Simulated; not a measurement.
# K2PdCl4, PBE: a self-consistent calculation at fixed positions

Program: an electronic-structure code (development build), plane waves with its own PAW datasets. The cell is strained, with displaced atoms. It was generated, and needn't be a real material.

## Input

Lengths are in Å, energies in eV and positions fractional. Keys for the starting density, mixing and convergence are left out.

```yaml
crystal:
  lattice:
    - [7.168694, 0.007429, 0.0285]
    - [0.007429, 7.159778, -0.00328]
    - [0.016598, -0.00191, 4.156685]
  atoms:
    - { symbol: K, position: [0.96735, 0.496952, 0.545258] }
    - { symbol: K, position: [0.517086, 0.996724, 0.474238] }
    - { symbol: Pd, position: [0.9782, 0.987618, 0.019062] }
    - { symbol: Cl, position: [0.230334, 0.237377, 0.021332] }
    - { symbol: Cl, position: [0.753173, 0.253485, 0.028647] }
    - { symbol: Cl, position: [0.783546, 0.747877, 0.975941] }
    - { symbol: Cl, position: [0.234188, 0.735593, 0.000494] }
kpoints:
  mp_grid: { grid: [3, 3, 4], shift: [0.0, 0.5, 0.0] }
magnetization:
  spin_polarized: false
scf:
  occupations: { method: fermi_dirac }
  lower_state_search: "off"
hamiltonian:
  pseudopotentials: { kind: paw }
  xc: pbe
basis:
  ecutwfc: 420
```

## Result

- Free energy: -14375.4048 eV per cell, -2053.6293 eV per atom (its zero depends on the PAW datasets)
- Energy extrapolated to zero smearing: -14375.4017 eV per cell
- Valence electrons: 64
- k-points at the start of the run: 19
- Spin: not polarised

Electrons near each atom are the smooth valence density's integral over a sphere (radii in Å: K 1.40, Pd 1.40, Cl 1.28). The spheres may overlap, only waves up to 11 Å⁻¹ are summed, and the values aren't ionic charges.

| Atom | Electrons |
|---|---|
| K 1 | 7.84 |
| K 2 | 7.80 |
| Pd 3 | 17.13 |
| Cl 4 | 6.15 |
| Cl 5 | 6.18 |
| Cl 6 | 6.31 |
| Cl 7 | 6.13 |

Long-wave Fourier components of the smooth valence density, as its integral over the cell times exp(-iG·r), in electrons:

| h k l | d, Å | Re | Im |
|---|---|---|---|
| 1 0 0 | 7.168 | 19.1 | 4.53 |
| 0 1 0 | 7.160 | 16.1 | 1.25 |
| 1 1 0 | 5.071 | 1.14 | 3.09 |
| 1 -1 0 | 5.061 | 1.17 | -0.54 |
| 0 0 1 | 4.157 | 21.1 | -1.74 |
| 1 0 1 | 3.608 | 14.5 | 0.96 |
| 0 1 -1 | 3.596 | 14.4 | 5.20 |
| 0 1 1 | 3.593 | 10.7 | -3.11 |
| 2 0 0 | 3.584 | 6.71 | 4.68 |
| 1 0 -1 | 3.583 | 15.4 | -1.15 |
| 0 2 0 | 3.580 | 7.15 | 1.10 |
| 1 1 1 | 3.223 | 22.6 | 1.02 |
| 1 -1 1 | 3.222 | 22.8 | -1.03 |
| 2 1 0 | 3.208 | 10.3 | 1.23 |

This state isn't known to be the ground state.
